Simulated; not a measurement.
# Al5NbHo2, PBE: a self-consistent calculation at fixed positions

Program: an electronic-structure code (development build), plane waves with its own PAW datasets. The cell is a crystal's, with a point defect. It was generated, and needn't be a real material.

## Input

Lengths are in Å, energies in eV and positions fractional. Keys for the starting density, mixing and convergence are left out.

```yaml
crystal:
  lattice:
    - [-1.849775, 5.549322, 4.381969]
    - [3.857471, 0.040831, 0.015436]
    - [1.931438, 1.846003, -4.341458]
  atoms:
    - { symbol: Al, position: [0.240252, 0.488827, 0.239346] }
    - { symbol: Al, position: [0.735123, 0.495046, 0.716234] }
    - { symbol: Nb, position: [0.381646, 0.265971, 0.866692] }
    - { symbol: Al, position: [0.897018, 0.231444, 0.397125] }
    - { symbol: Al, position: [0.106025, 0.803878, 0.666486] }
    - { symbol: Al, position: [0.662415, 0.76083, 0.133267] }
    - { symbol: Ho, position: [0.993833, 0.959614, 0.012639] }
    - { symbol: Ho, position: [0.511578, 0.962558, 0.557624] }
kpoints:
  mp_grid: { grid: [3, 5, 4], shift: [0.0, 0.0, 0.5] }
magnetization:
  spin_polarized: false
scf:
  occupations: { method: fermi_dirac }
  lower_state_search: "off"
hamiltonian:
  pseudopotentials: { kind: paw }
  xc: pbe
basis:
  ecutwfc: 420
```

## Result

- Free energy: -29869.9810 eV per cell, -3733.7476 eV per atom (its zero depends on the PAW datasets)
- Energy extrapolated to zero smearing: -29869.4188 eV per cell
- Valence electrons: 70
- k-points at the start of the run: 30
- Spin: not polarised

Electrons near each atom are the smooth valence density's integral over a sphere (radii in Å: Al 1.40, Nb 1.40, Ho 1.40). The spheres may overlap, only waves up to 11 Å⁻¹ are summed, and the values aren't ionic charges.

| Atom | Electrons |
|---|---|
| Al 1 | 2.45 |
| Al 2 | 2.66 |
| Nb 3 | 11.61 |
| Al 4 | 2.55 |
| Al 5 | 2.69 |
| Al 6 | 2.53 |
| Ho 7 | 19.63 |
| Ho 8 | 19.63 |

Long-wave Fourier components of the smooth valence density, as its integral over the cell times exp(-iG·r), in electrons:

| h k l | d, Å | Re | Im |
|---|---|---|---|
| 1 0 0 | 6.833 | -5.96 | -3.64 |
| 0 0 1 | 4.546 | 6.32 | 11.1 |
| 1 0 -1 | 4.359 | 22.1 | 7.17 |
| 0 1 0 | 3.537 | 27.2 | 0.17 |
| 1 -1 -1 | 3.517 | 27.5 | -8.33 |
| 2 0 0 | 3.417 | 28.4 | 5.70 |
| 1 0 1 | 3.390 | 26.7 | -14.1 |
| 0 1 1 | 3.377 | 4.41 | -0.19 |
| 1 -1 0 | 3.329 | 6.15 | -3.34 |
| 2 0 -1 | 3.167 | 4.96 | 2.66 |
| 1 1 0 | 2.983 | -4.12 | 6.76 |
| 2 -1 -1 | 2.925 | -4.94 | 3.65 |
| 1 1 1 | 2.698 | 18.2 | 1.21 |
| 2 -1 0 | 2.640 | 17.5 | -6.69 |

This state isn't known to be the ground state.
